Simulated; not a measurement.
# AuDy2Si4Al6, PBE: a self-consistent calculation at fixed positions

Program: an electronic-structure code (development build), plane waves with its own PAW datasets. The cell is a slab in vacuum. It was generated, and needn't be a real material.

## Input

Lengths are in Å, energies in eV and positions fractional. Keys for the starting density, mixing and convergence are left out.

```yaml
crystal:
  lattice:
    - [17.018378, 0.0, 0.0]
    - [0.4912, -4.188169, 0.0]
    - [0.0, 0.0, 11.923478]
  atoms:
    - { symbol: Au, position: [0.985458, 0.544885, 0.271287] }
    - { symbol: Dy, position: [0.292862, 0.388007, 0.106449] }
    - { symbol: Dy, position: [0.688587, 0.225641, 0.131288] }
    - { symbol: Si, position: [0.403629, 0.852185, 0.00806] }
    - { symbol: Si, position: [0.582634, 0.781718, 0.231643] }
    - { symbol: Si, position: [0.198899, 0.970241, 0.201411] }
    - { symbol: Si, position: [0.800421, 0.655895, 0.053288] }
    - { symbol: Al, position: [0.040797, 0.028666, 0.180523] }
    - { symbol: Al, position: [0.950927, 0.570396, 0.073201] }
    - { symbol: Al, position: [0.144993, 0.519052, 0.285055] }
    - { symbol: Al, position: [0.826396, 0.66009, 0.254732] }
    - { symbol: Al, position: [0.434362, 0.837716, 0.217962] }
    - { symbol: Al, position: [0.55858, 0.766238, 0.032379] }
kpoints:
  mp_grid: { grid: [1, 4, 1], shift: [0.5, 0.0, 0.0] }
magnetization:
  spin_polarized: false
scf:
  occupations: { method: fermi_dirac }
  lower_state_search: "off"
hamiltonian:
  pseudopotentials: { kind: paw }
  xc: pbe
basis:
  ecutwfc: 420
```

## Result

- Free energy: -40113.8580 eV per cell, -3085.6814 eV per atom (its zero depends on the PAW datasets)
- Energy extrapolated to zero smearing: -40112.9515 eV per cell
- Valence electrons: 93
- k-points at the start of the run: 3
- Spin: not polarised

Electrons near each atom are the smooth valence density's integral over a sphere (radii in Å: Au 1.40, Dy 1.40, Si 1.40, Al 1.40). The spheres may overlap, only waves up to 11 Å⁻¹ are summed, and the values aren't ionic charges.

| Atom | Electrons |
|---|---|
| Au 1 | 17.97 |
| Dy 2 | 17.86 |
| Dy 3 | 17.83 |
| Si 4 | 3.01 |
| Si 5 | 3.13 |
| Si 6 | 3.30 |
| Si 7 | 3.13 |
| Al 8 | 2.03 |
| Al 9 | 1.96 |
| Al 10 | 1.97 |
| Al 11 | 1.83 |
| Al 12 | 1.85 |
| Al 13 | 1.90 |

Long-wave Fourier components of the smooth valence density, as its integral over the cell times exp(-iG·r), in electrons:

| h k l | d, Å | Re | Im |
|---|---|---|---|
| 1 0 0 | 16.902 | 5.14 | 1.06 |
| 0 0 1 | 11.924 | 40.4 | -65.0 |
| 1 0 1 | 9.743 | -11.1 | -11.7 |
| 1 0 -1 | 9.743 | -15.0 | 10.2 |
| 2 0 0 | 8.451 | -8.61 | 0.13 |
| 2 0 1 | 6.895 | -24.1 | 3.47 |
| 2 0 -1 | 6.895 | -16.8 | 0.98 |
| 0 0 2 | 5.962 | -17.4 | -38.1 |
| 3 0 0 | 5.634 | 37.1 | 8.50 |
| 1 0 2 | 5.622 | -18.0 | 10.5 |
| 1 0 -2 | 5.622 | -18.5 | -17.4 |
| 3 0 1 | 5.094 | 23.9 | -26.2 |
| 3 0 -1 | 5.094 | 8.87 | 31.0 |
| 2 0 2 | 4.872 | -19.5 | 34.4 |

This state isn't known to be the ground state.
